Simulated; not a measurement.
# Na8Cl8, PBE: a self-consistent calculation at fixed positions

Program: an electronic-structure code (development build), plane waves with its own PAW datasets. The cell is a slab in vacuum. It was generated, and needn't be a real material.

## Input

Lengths are in Å, energies in eV and positions fractional. Keys for the starting density, mixing and convergence are left out.

```yaml
crystal:
  lattice:
    - [3.903313, 0.0, 0.0]
    - [1.94595, -3.388153, 0.0]
    - [0.0, 0.0, 37.067403]
  atoms:
    - { symbol: Na, position: [0.266503, 0.240453, 0.063953] }
    - { symbol: Na, position: [0.555876, 0.601891, 0.15276] }
    - { symbol: Na, position: [0.881189, 0.013764, 0.239547] }
    - { symbol: Na, position: [0.28731, 0.278068, 0.321523] }
    - { symbol: Na, position: [0.556325, 0.698804, 0.406323] }
    - { symbol: Na, position: [0.916673, 0.005179, 0.500382] }
    - { symbol: Na, position: [0.273652, 0.259139, 0.583217] }
    - { symbol: Na, position: [0.579861, 0.588506, 0.663858] }
    - { symbol: Cl, position: [0.561255, 0.634045, 0.020877] }
    - { symbol: Cl, position: [0.986542, 0.902135, 0.109177] }
    - { symbol: Cl, position: [0.251365, 0.212199, 0.189262] }
    - { symbol: Cl, position: [0.542322, 0.616039, 0.279578] }
    - { symbol: Cl, position: [0.993063, 0.937908, 0.357509] }
    - { symbol: Cl, position: [0.289187, 0.281585, 0.451018] }
    - { symbol: Cl, position: [0.55047, 0.632623, 0.535073] }
    - { symbol: Cl, position: [0.932446, 0.951239, 0.617956] }
kpoints:
  mp_grid: { grid: [5, 5, 1], shift: [0.0, 0.0, 0.0] }
magnetization:
  spin_polarized: false
scf:
  occupations: { method: fermi_dirac }
  lower_state_search: "off"
hamiltonian:
  pseudopotentials: { kind: paw }
  xc: pbe
basis:
  ecutwfc: 420
```

## Result

- Free energy: -20552.3693 eV per cell, -1284.5231 eV per atom (its zero depends on the PAW datasets)
- Energy extrapolated to zero smearing: -20552.3015 eV per cell
- Valence electrons: 128
- k-points at the start of the run: 13
- Spin: not polarised

Electrons near each atom are the smooth valence density's integral over a sphere (radii in Å: Na 1.40, Cl 1.28). The spheres may overlap, only waves up to 11 Å⁻¹ are summed, and the values aren't ionic charges.

| Atom | Electrons |
|---|---|
| Na 1 | 8.30 |
| Na 2 | 8.42 |
| Na 3 | 8.32 |
| Na 4 | 8.43 |
| Na 5 | 8.28 |
| Na 6 | 8.38 |
| Na 7 | 8.37 |
| Na 8 | 8.22 |
| Cl 9 | 6.06 |
| Cl 10 | 6.25 |
| Cl 11 | 6.28 |
| Cl 12 | 6.29 |
| Cl 13 | 6.28 |
| Cl 14 | 6.25 |
| Cl 15 | 6.29 |
| Cl 16 | 6.28 |

Long-wave Fourier components of the smooth valence density, as its integral over the cell times exp(-iG·r), in electrons:

| h k l | d, Å | Re | Im |
|---|---|---|---|
| 0 0 1 | 37.067 | -28.0 | -40.7 |
| 0 0 2 | 18.534 | 9.03 | -26.1 |
| 0 0 3 | 12.356 | 4.35 | 1.90 |
| 0 0 4 | 9.267 | -8.30 | -10.0 |
| 0 0 5 | 7.413 | 0.51 | -8.36 |
| 0 0 6 | 6.178 | 5.52 | -0.61 |
| 0 0 7 | 5.295 | -3.67 | -4.13 |
| 0 0 8 | 4.633 | -0.93 | -9.49 |
| 0 0 9 | 4.119 | -2.53 | -2.24 |
| 0 0 10 | 3.707 | -2.72 | -0.85 |
| 0 1 0 | 3.388 | 1.82 | -1.14 |
| 1 0 0 | 3.385 | -12.1 | -6.32 |
| 1 1 0 | 3.380 | 6.12 | -9.88 |
| 0 1 1 | 3.374 | -7.22 | -6.13 |

This state isn't known to be the ground state.
